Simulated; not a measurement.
# Sr3P2O8, PBE: a self-consistent calculation at fixed positions

Program: an electronic-structure code (development build), plane waves with its own PAW datasets. The cell is strained, with displaced atoms. It was generated, and needn't be a real material.

## Input

Lengths are in Å, energies in eV and positions fractional. Keys for the starting density, mixing and convergence are left out.

```yaml
crystal:
  lattice:
    - [2.759023, 4.774474, 0.00246]
    - [-2.762142, 4.776275, -0.000576]
    - [0.004755, -3.182251, 6.754167]
  atoms:
    - { symbol: Sr, position: [0.004902, 0.015088, 0.009685] }
    - { symbol: Sr, position: [0.798937, 0.795616, 0.37218] }
    - { symbol: Sr, position: [0.204444, 0.205862, 0.614821] }
    - { symbol: P, position: [0.58149, 0.590805, 0.772332] }
    - { symbol: P, position: [0.403459, 0.408639, 0.22564] }
    - { symbol: O, position: [0.674587, 0.676739, 0.011443] }
    - { symbol: O, position: [0.317827, 0.323062, 0.977626] }
    - { symbol: O, position: [0.706183, 0.267165, 0.703957] }
    - { symbol: O, position: [0.726013, 0.719042, 0.701378] }
    - { symbol: O, position: [0.242931, 0.735844, 0.724451] }
    - { symbol: O, position: [0.290476, 0.742849, 0.30385] }
    - { symbol: O, position: [0.744324, 0.28293, 0.307763] }
    - { symbol: O, position: [0.287996, 0.272301, 0.306109] }
kpoints:
  mp_grid: { grid: [4, 4, 3], shift: [0.5, 0.0, 0.0] }
magnetization:
  spin_polarized: false
scf:
  occupations: { method: fermi_dirac }
  lower_state_search: "off"
hamiltonian:
  pseudopotentials: { kind: paw }
  xc: pbe
basis:
  ecutwfc: 420
```

## Result

- Free energy: -16700.3820 eV per cell, -1284.6448 eV per atom (its zero depends on the PAW datasets)
- Energy extrapolated to zero smearing: -16700.3820 eV per cell
- Valence electrons: 88
- k-points at the start of the run: 24
- Spin: not polarised

Electrons near each atom are the smooth valence density's integral over a sphere (radii in Å: Sr 1.40, P 1.39, O 0.95). The spheres may overlap, only waves up to 11 Å⁻¹ are summed, and the values aren't ionic charges.

| Atom | Electrons |
|---|---|
| Sr 1 | 7.99 |
| Sr 2 | 8.01 |
| Sr 3 | 8.01 |
| P 4 | 9.12 |
| P 5 | 8.70 |
| O 6 | 5.81 |
| O 7 | 5.73 |
| O 8 | 5.92 |
| O 9 | 5.82 |
| O 10 | 5.85 |
| O 11 | 5.86 |
| O 12 | 5.84 |
| O 13 | 5.88 |

Long-wave Fourier components of the smooth valence density, as the integral over the cell of the density times exp(-iG·r), in electrons:

| h k l | d, Å | Re | Im |
|---|---|---|---|
| 0 0 1 | 6.755 | -1.18 | -0.05 |
| 0 1 0 | 4.653 | -3.46 | -0.56 |
| 1 0 0 | 4.652 | -3.84 | -0.47 |
| 1 1 -1 | 4.648 | -3.65 | -0.84 |
| 0 1 -1 | 4.325 | 3.07 | 1.55 |
| 1 1 0 | 4.320 | 2.36 | -0.98 |
| 1 0 -1 | 4.320 | 2.73 | -0.36 |
| 1 0 1 | 3.478 | -2.86 | -0.59 |
| 0 1 1 | 3.476 | -3.67 | 0.07 |
| 1 1 -2 | 3.474 | -4.53 | -2.14 |
| 0 0 2 | 3.377 | -12.1 | 2.41 |
| 0 1 -2 | 3.093 | 9.67 | -0.99 |
| 1 1 1 | 3.091 | 8.49 | -0.48 |
| 1 0 -2 | 3.089 | 8.42 | 0.83 |

This state isn't known to be the ground state.
